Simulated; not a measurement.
# GeKFe2O5, LDA: a self-consistent calculation at fixed positions

Program: an electronic-structure code (development build), plane waves with its own PAW datasets. The cell is a known structure type with other elements put in, at an estimated volume. It was generated, and needn't be a real material.

## Input

Lengths are in Å, energies in eV and positions fractional. Keys for the starting density, mixing and convergence are left out.

```yaml
crystal:
  lattice:
    - [3.82487018, 0.0, 0.0]
    - [0.0, 3.82040664, 0.0]
    - [0.0, 0.0, 7.36840383]
  atoms:
    - { symbol: Ge, position: [0.0, 0.0, 0.5] }
    - { symbol: K, position: [0.0, 0.0, 0.0] }
    - { symbol: Fe, position: [0.5, 0.5, 0.2634] }
    - { symbol: Fe, position: [0.5, 0.5, 0.7366] }
    - { symbol: O, position: [0.5, 0.5, 0.0] }
    - { symbol: O, position: [0.5, 0.0, 0.3153] }
    - { symbol: O, position: [0.5, 0.0, 0.6847] }
    - { symbol: O, position: [0.0, 0.5, 0.3121] }
    - { symbol: O, position: [0.0, 0.5, 0.6879] }
kpoints:
  mp_grid: { grid: [5, 5, 3], shift: [0.5, 0.5, 0.5] }
magnetization:
  spin_polarized: false
scf:
  occupations: { method: methfessel_paxton, width: 0.0877 }
  lower_state_search: "off"
hamiltonian:
  pseudopotentials: { kind: paw }
  xc: lda
basis:
  ecutwfc: 420
```

## Result

- Free energy: -17325.0835 eV per cell, -1925.0093 eV per atom (its zero depends on the PAW datasets)
- Energy extrapolated to zero smearing: -17325.0841 eV per cell
- Valence electrons: 85
- k-points at the start of the run: 18
- Spin: not polarised

Electrons near each atom are the smooth valence density's integral over a sphere (radii in Å: Ge 1.40, K 1.40, Fe 1.40, O 0.95). The spheres may overlap, only waves up to 11 Å⁻¹ are summed, and the values aren't ionic charges.

| Atom | Electrons |
|---|---|
| Ge 1 | 12.56 |
| K 2 | 7.92 |
| Fe 3 | 16.33 |
| Fe 4 | 16.33 |
| O 5 | 5.53 |
| O 6 | 5.56 |
| O 7 | 5.56 |
| O 8 | 5.56 |
| O 9 | 5.56 |

Long-wave Fourier components of the smooth valence density, as its integral over the cell times exp(-iG·r), in electrons:

| h k l | d, Å | Re | Im |
|---|---|---|---|
| 0 0 1 | 7.368 | -10.5 | 0.00 |
| 1 0 0 | 3.825 | -13.5 | 0.00 |
| 0 1 0 | 3.820 | -13.5 | 0.00 |
| 0 0 2 | 3.684 | -16.9 | 0.00 |
| 1 0 1 | 3.395 | -7.18 | 0.00 |
| 1 0 -1 | 3.395 | -7.18 | 0.00 |
| 0 1 1 | 3.392 | -7.52 | 0.00 |
| 0 1 -1 | 3.392 | -7.52 | 0.00 |
| 1 1 0 | 2.703 | 22.4 | 0.00 |
| 1 -1 0 | 2.703 | 22.4 | 0.00 |
| 1 0 2 | 2.654 | 29.8 | 0.00 |
| 1 0 -2 | 2.654 | 29.8 | 0.00 |
| 0 1 2 | 2.652 | 30.2 | 0.00 |
| 0 1 -2 | 2.652 | 30.2 | 0.00 |

This state isn't known to be the ground state.
